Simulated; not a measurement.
# NTi3Cd, r2SCAN0: a self-consistent calculation at fixed positions

Program: an electronic-structure code (development build), plane waves with its own PAW datasets. The cell is a known structure type with other elements put in, then strained and with its atoms displaced. It was generated, and needn't be a real material.

## Input

Lengths are in Å, energies in eV and positions fractional. Keys for the starting density, mixing and convergence are left out.

```yaml
crystal:
  lattice:
    - [4.072512, 0.023923, -0.056709]
    - [0.023923, 4.040904, -0.112817]
    - [-0.056709, -0.112817, 4.108153]
  atoms:
    - { symbol: "N", position: [0.509422, 0.502444, 0.502695] }
    - { symbol: Ti, position: [0.501671, 0.498633, 0.991451], spin: 1.0 }
    - { symbol: Ti, position: [0.001475, 0.490564, 0.498224], spin: 1.0 }
    - { symbol: Ti, position: [0.508777, 0.998431, 0.482178], spin: 1.0 }
    - { symbol: Cd, position: [0.003434, 0.002378, 0.000113] }
kpoints:
  mp_grid: { grid: [5, 5, 5], shift: [0, 0, 0] }
magnetization:
  spin_polarized: true
scf:
  occupations: { method: fermi_dirac }
hamiltonian:
  pseudopotentials: { kind: paw }
  xc: r2scan0
basis:
  ecutwfc: 500
```

## Result

- Free energy: -16165.2474 eV per cell, -3233.0495 eV per atom (its zero depends on the PAW datasets)
- Energy extrapolated to zero smearing: -16165.2426 eV per cell
- Valence electrons: 61
- k-points at the start of the run: 63
- Spin: collinear
- Total spin moment of the cell: about 1.3 μB

Electrons near each atom are the smooth valence density's integral over a sphere (radii in Å: N 1.02, Ti 1.40, Cd 1.40). The spheres may overlap, only waves up to 11 Å⁻¹ are summed, and the values aren't ionic charges. The spin moments are the program's own, from other spheres that don't overlap.

| Atom | Electrons | Spin moment, μB |
|---|---|---|
| N 1 | 5.24 | -0.04 |
| Ti 2 | 11.27 | 0.32 |
| Ti 3 | 11.30 | 0.22 |
| Ti 4 | 11.34 | 0.29 |
| Cd 5 | 19.23 | -0.02 |

Long-wave Fourier components of the smooth valence density, as its integral over the cell times exp(-iG·r), in electrons:

| h k l | d, Å | Re | Im |
|---|---|---|---|
| 0 0 1 | 4.102 | 3.06 | -0.57 |
| 1 0 0 | 4.071 | 3.00 | 0.40 |
| 0 1 0 | 4.036 | 3.01 | -0.70 |
| 0 1 -1 | 2.960 | 9.57 | 1.22 |
| 1 0 -1 | 2.930 | 9.41 | -1.00 |
| 1 1 0 | 2.882 | 9.37 | -0.78 |
| 1 -1 0 | 2.851 | 9.35 | 0.57 |
| 1 0 1 | 2.851 | 9.36 | -0.47 |
| 0 1 1 | 2.801 | 9.29 | -1.08 |
| 1 1 -1 | 2.426 | 26.4 | -1.28 |
| 1 -1 1 | 2.363 | 25.7 | 0.23 |
| 1 -1 -1 | 2.320 | 25.0 | -1.85 |
| 1 1 1 | 2.296 | 24.8 | 0.85 |
| 0 0 2 | 2.051 | 26.2 | 1.63 |

This state isn't known to be the ground state. A hybrid can settle in a wrong state on a partly filled d or f shell, so these values are doubtful.
